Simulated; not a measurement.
# I6PtPb2, r2SCAN: a self-consistent calculation at fixed positions

Program: an electronic-structure code (development build), plane waves with its own PAW datasets. The cell is a known structure type with other elements put in, at an estimated volume. It was generated, and needn't be a real material.

## Input

Lengths are in Å, energies in eV and positions fractional. Keys for the starting density, mixing and convergence are left out.

```yaml
crystal:
  lattice:
    - [7.463492, 0.0, 0.0]
    - [-3.731746, 6.463578, 0.0]
    - [0.0, 0.0, 6.012257]
  atoms:
    - { symbol: I, position: [0.15, 0.85, 0.25] }
    - { symbol: I, position: [0.15, 0.3, 0.25] }
    - { symbol: I, position: [0.7, 0.85, 0.25] }
    - { symbol: I, position: [0.85, 0.15, 0.75] }
    - { symbol: I, position: [0.3, 0.15, 0.75] }
    - { symbol: I, position: [0.85, 0.7, 0.75] }
    - { symbol: Pt, position: [0.0, 0.0, 0.0] }
    - { symbol: Pb, position: [0.3333, 0.6667, 0.74] }
    - { symbol: Pb, position: [0.6667, 0.3333, 0.26] }
kpoints:
  mp_grid: { grid: [3, 3, 3], shift: [0.0, 0.0, 0.0] }
magnetization:
  spin_polarized: false
scf:
  occupations: { method: fermi_dirac }
  lower_state_search: "off"
hamiltonian:
  pseudopotentials: { kind: paw }
  xc: r2scan
basis:
  ecutwfc: 500
```

## Result

- Free energy: -81544.3912 eV per cell, -9060.4879 eV per atom (its zero depends on the PAW datasets)
- Energy extrapolated to zero smearing: -81544.3267 eV per cell
- Valence electrons: 148
- k-points at the start of the run: 10
- Spin: not polarised

Electrons near each atom are the smooth valence density's integral over a sphere (radii in Å: I 1.40, Pt 1.40, Pb 1.40). The spheres may overlap, only waves up to 11 Å⁻¹ are summed, and the values aren't ionic charges.

| Atom | Electrons |
|---|---|
| I 1 | 15.24 |
| I 2 | 15.24 |
| I 3 | 15.24 |
| I 4 | 15.24 |
| I 5 | 15.24 |
| I 6 | 15.24 |
| Pt 7 | 17.84 |
| Pb 8 | 11.70 |
| Pb 9 | 11.70 |

Long-wave Fourier components of the smooth valence density, as its integral over the cell times exp(-iG·r), in electrons:

| h k l | d, Å | Re | Im |
|---|---|---|---|
| 1 0 0 | 6.464 | 30.0 | 0.00 |
| 0 1 0 | 6.464 | 30.0 | 0.00 |
| 1 -1 0 | 6.464 | 30.0 | 0.00 |
| 0 0 1 | 6.012 | 14.3 | 0.00 |
| 0 1 1 | 4.402 | 14.8 | 0.00 |
| 0 1 -1 | 4.402 | 14.2 | 0.00 |
| 1 0 1 | 4.402 | 14.2 | 0.00 |
| 1 0 -1 | 4.402 | 14.8 | 0.00 |
| 1 -1 1 | 4.402 | 14.8 | 0.00 |
| 1 -1 -1 | 4.402 | 14.2 | 0.00 |
| 1 1 0 | 3.732 | 9.09 | 0.00 |
| 1 -2 0 | 3.732 | 9.09 | 0.00 |
| 2 -1 0 | 3.732 | 9.09 | 0.00 |
| 2 0 0 | 3.232 | -27.1 | 0.00 |

This state isn't known to be the ground state.
